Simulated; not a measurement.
# Cu2Ge2F6, a composed functional: a self-consistent calculation at fixed positions

Program: an electronic-structure code (development build), plane waves with its own PAW datasets. The cell is a known structure type with other elements put in, at an estimated volume. It was generated, and needn't be a real material.

## Input

Lengths are in Å, energies in eV and positions fractional. Keys for the starting density, mixing and convergence are left out.

```yaml
crystal:
  lattice:
    - [5.189131, 0.0, 0.0]
    - [-2.594565, 4.493925, 0.0]
    - [-2.594565, 1.497975, 4.940653]
  atoms:
    - { symbol: Cu, position: [0.36388, 0.63612, 0.09164] }
    - { symbol: Cu, position: [0.63612, 0.36388, 0.90836] }
    - { symbol: Ge, position: [0.15687, 0.84313, 0.47061] }
    - { symbol: Ge, position: [0.84313, 0.15687, 0.52939] }
    - { symbol: F, position: [0.5599, 0.796, 0.7221] }
    - { symbol: F, position: [0.204, 0.0418, 0.7221] }
    - { symbol: F, position: [0.9582, 0.4401, 0.7221] }
    - { symbol: F, position: [0.4401, 0.204, 0.2779] }
    - { symbol: F, position: [0.796, 0.9582, 0.2779] }
    - { symbol: F, position: [0.0418, 0.5599, 0.2779] }
kpoints:
  mp_grid: { grid: [4, 4, 4], shift: [0.0, 0.0, 0.0] }
magnetization:
  spin_polarized: false
scf:
  occupations: { method: fermi_dirac }
  lower_state_search: "off"
hamiltonian:
  pseudopotentials: { kind: paw }
  xc: { exchange: rpw86, correlation: lyp }
basis:
  ecutwfc: 420
```

## Result

- Free energy: -26851.7265 eV per cell, -2685.1726 eV per atom (its zero depends on the PAW datasets)
- Energy extrapolated to zero smearing: -26851.7202 eV per cell
- Valence electrons: 108
- k-points at the start of the run: 14
- Spin: not polarised

Electrons near each atom are the smooth valence density's integral over a sphere (radii in Å: Cu 1.40, Ge 1.40, F 0.96). The spheres may overlap, only waves up to 11 Å⁻¹ are summed, and the values aren't ionic charges.

| Atom | Electrons |
|---|---|
| Cu 1 | 18.29 |
| Cu 2 | 18.29 |
| Ge 3 | 13.76 |
| Ge 4 | 13.76 |
| F 5 | 6.79 |
| F 6 | 6.79 |
| F 7 | 6.79 |
| F 8 | 6.79 |
| F 9 | 6.79 |
| F 10 | 6.79 |

Long-wave Fourier components of the smooth valence density, as its integral over the cell times exp(-iG·r), in electrons:

| h k l | d, Å | Re | Im |
|---|---|---|---|
| 0 0 1 | 4.941 | -1.23 | 0.00 |
| 0 1 0 | 4.301 | -5.20 | 0.00 |
| 1 0 0 | 4.301 | -5.20 | 0.00 |
| 1 -1 -1 | 4.301 | -5.20 | 0.00 |
| 0 1 1 | 3.843 | -17.4 | 0.00 |
| 1 0 -1 | 3.843 | -17.4 | 0.00 |
| 1 -1 0 | 3.843 | -17.4 | 0.00 |
| 0 1 -1 | 2.859 | -37.7 | 0.00 |
| 1 0 1 | 2.859 | -37.7 | 0.00 |
| 1 -1 -2 | 2.859 | -37.7 | 0.00 |
| 1 1 0 | 2.595 | 31.0 | 0.00 |
| 1 -2 -1 | 2.595 | 31.0 | 0.00 |
| 2 -1 -1 | 2.595 | 31.0 | 0.00 |
| 0 1 2 | 2.474 | 13.1 | 0.00 |

This state isn't known to be the ground state.
